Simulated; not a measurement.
# Dy4In2Ge4, PBE: a self-consistent calculation at fixed positions

Program: an electronic-structure code (development build), plane waves with its own PAW datasets. The cell matches entry 4000652 of the Crystallography Open Database, at 1.022 times its volume per atom.

## Input

Lengths are in Å, energies in eV and positions fractional. Keys for the starting density, mixing and convergence are left out.

```yaml
crystal:
  lattice:
    - [7.347996, 0.0, 0.0]
    - [0.0, 7.347996, 0.0]
    - [0.0, 0.0, 4.199057]
  atoms:
    - { symbol: Dy, position: [0.17813, 0.67813, 0.5] }
    - { symbol: Dy, position: [0.32187, 0.17813, 0.5] }
    - { symbol: Dy, position: [0.82187, 0.32187, 0.5] }
    - { symbol: Dy, position: [0.67813, 0.82187, 0.5] }
    - { symbol: In, position: [0.0, 0.0, 0.0] }
    - { symbol: In, position: [0.5, 0.5, 0.0] }
    - { symbol: Ge, position: [0.37847, 0.87847, 0.0] }
    - { symbol: Ge, position: [0.12153, 0.37847, 0.0] }
    - { symbol: Ge, position: [0.62153, 0.12153, 0.0] }
    - { symbol: Ge, position: [0.87847, 0.62153, 0.0] }
kpoints:
  mp_grid: { grid: [3, 3, 4], shift: [0.0, 0.0, 0.5] }
magnetization:
  spin_polarized: false
scf:
  occupations: { method: fermi_dirac }
  lower_state_search: "off"
hamiltonian:
  pseudopotentials: { kind: paw }
  xc: pbe
basis:
  ecutwfc: 420
```

## Result

- Free energy: -70789.9277 eV per cell, -7078.9928 eV per atom (its zero depends on the PAW datasets)
- Energy extrapolated to zero smearing: -70788.3842 eV per cell
- Valence electrons: 162
- k-points at the start of the run: 6
- Spin: not polarised

Electrons near each atom are the smooth valence density's integral over a sphere (radii in Å: Dy 1.40, In 1.40, Ge 1.40). The spheres may overlap, only waves up to 11 Å⁻¹ are summed, and the values aren't ionic charges.

| Atom | Electrons |
|---|---|
| Dy 1 | 17.92 |
| Dy 2 | 17.92 |
| Dy 3 | 17.92 |
| Dy 4 | 17.92 |
| In 5 | 11.41 |
| In 6 | 11.41 |
| Ge 7 | 13.10 |
| Ge 8 | 13.10 |
| Ge 9 | 13.10 |
| Ge 10 | 13.10 |

Long-wave Fourier components of the smooth valence density, as its integral over the cell times exp(-iG·r), in electrons:

| h k l | d, Å | Re | Im |
|---|---|---|---|
| 1 1 0 | 5.196 | -17.0 | 0.00 |
| 1 -1 0 | 5.196 | -17.0 | 0.00 |
| 0 0 1 | 4.199 | 2.97 | 0.00 |
| 0 2 0 | 3.674 | -16.0 | 0.00 |
| 2 0 0 | 3.674 | -16.0 | 0.00 |
| 1 2 0 | 3.286 | -9.67 | 0.00 |
| 1 -2 0 | 3.286 | 9.67 | 0.00 |
| 2 1 0 | 3.286 | 9.67 | 0.00 |
| 2 -1 0 | 3.286 | -9.67 | 0.00 |
| 1 1 1 | 3.266 | 5.26 | 0.00 |
| 1 1 -1 | 3.266 | 5.26 | 0.00 |
| 1 -1 1 | 3.266 | 5.26 | 0.00 |
| 1 -1 -1 | 3.266 | 5.26 | 0.00 |
| 0 2 1 | 2.765 | 45.0 | 0.00 |

This state isn't known to be the ground state.
